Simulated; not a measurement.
# Pb2O6Tl4, r2SCAN: a self-consistent calculation at fixed positions

Program: an electronic-structure code (development build), plane waves with its own PAW datasets. The cell is a known structure type with other elements put in, then strained and with its atoms displaced. It was generated, and needn't be a real material.

## Input

Lengths are in Å, energies in eV and positions fractional. Keys for the starting density, mixing and convergence are left out.

```yaml
crystal:
  lattice:
    - [4.924171, 3.378693, 0.022055]
    - [4.880543, -3.315596, -0.044234]
    - [0.012301, -0.053171, -5.405646]
  atoms:
    - { symbol: Pb, position: [0.067544, 0.935154, 0.753813] }
    - { symbol: Pb, position: [0.903842, 0.090997, 0.203521] }
    - { symbol: O, position: [0.102093, 0.107217, 0.004301] }
    - { symbol: O, position: [0.861113, 0.875377, 0.497458] }
    - { symbol: O, position: [0.872928, 0.874976, 0.974895] }
    - { symbol: O, position: [0.093309, 0.121038, 0.462238] }
    - { symbol: O, position: [0.409225, 0.605678, 0.804382] }
    - { symbol: O, position: [0.647609, 0.378937, 0.278397] }
    - { symbol: Tl, position: [0.472382, 0.218577, 0.749206] }
    - { symbol: Tl, position: [0.526968, 0.81537, 0.244244] }
    - { symbol: Tl, position: [0.795564, 0.52962, 0.755849] }
    - { symbol: Tl, position: [0.232122, 0.491296, 0.205822] }
kpoints:
  mp_grid: { grid: [3, 4, 4], shift: [0.0, 0.0, 0.5] }
magnetization:
  spin_polarized: false
scf:
  occupations: { method: gaussian, width: 0.0127 }
  lower_state_search: "off"
hamiltonian:
  pseudopotentials: { kind: paw }
  xc: r2scan
total_charge: -2
basis:
  ecutwfc: 500
```

## Result

- Free energy: -73038.4950 eV per cell, -6086.5412 eV per atom (its zero depends on the PAW datasets)
- Energy extrapolated to zero smearing: -73038.4946 eV per cell
- Valence electrons: 118
- k-points at the start of the run: 24
- Spin: not polarised

Electrons near each atom are the smooth valence density's integral over a sphere (radii in Å: Pb 1.40, O 0.95, Tl 1.40). The spheres may overlap, only waves up to 11 Å⁻¹ are summed, and the values aren't ionic charges.

| Atom | Electrons |
|---|---|
| Pb 1 | 13.79 |
| Pb 2 | 14.54 |
| O 3 | 6.40 |
| O 4 | 5.86 |
| O 5 | 6.13 |
| O 6 | 5.99 |
| O 7 | 5.72 |
| O 8 | 5.82 |
| Tl 9 | 11.50 |
| Tl 10 | 11.43 |
| Tl 11 | 11.48 |
| Tl 12 | 11.45 |

Long-wave Fourier components of the smooth valence density, as its integral over the cell times exp(-iG·r), in electrons:

| h k l | d, Å | Re | Im |
|---|---|---|---|
| 1 0 0 | 5.561 | 11.4 | 4.59 |
| 0 1 0 | 5.494 | 12.9 | -0.82 |
| 0 0 1 | 5.405 | 7.88 | -0.09 |
| 1 1 0 | 4.902 | 18.7 | 0.97 |
| 1 0 -1 | 3.903 | 1.20 | -3.89 |
| 0 1 1 | 3.890 | -2.40 | -0.72 |
| 1 0 1 | 3.850 | 2.26 | -1.80 |
| 0 1 -1 | 3.817 | 1.41 | 2.30 |
| 1 1 1 | 3.640 | 2.06 | 0.54 |
| 1 1 -1 | 3.623 | 4.67 | 2.65 |
| 1 -1 0 | 3.346 | 25.4 | 2.54 |
| 2 1 0 | 2.952 | 15.8 | -3.10 |
| 1 2 0 | 2.922 | 10.2 | -5.44 |
| 1 -1 -1 | 2.871 | -27.9 | 0.24 |

This state isn't known to be the ground state.
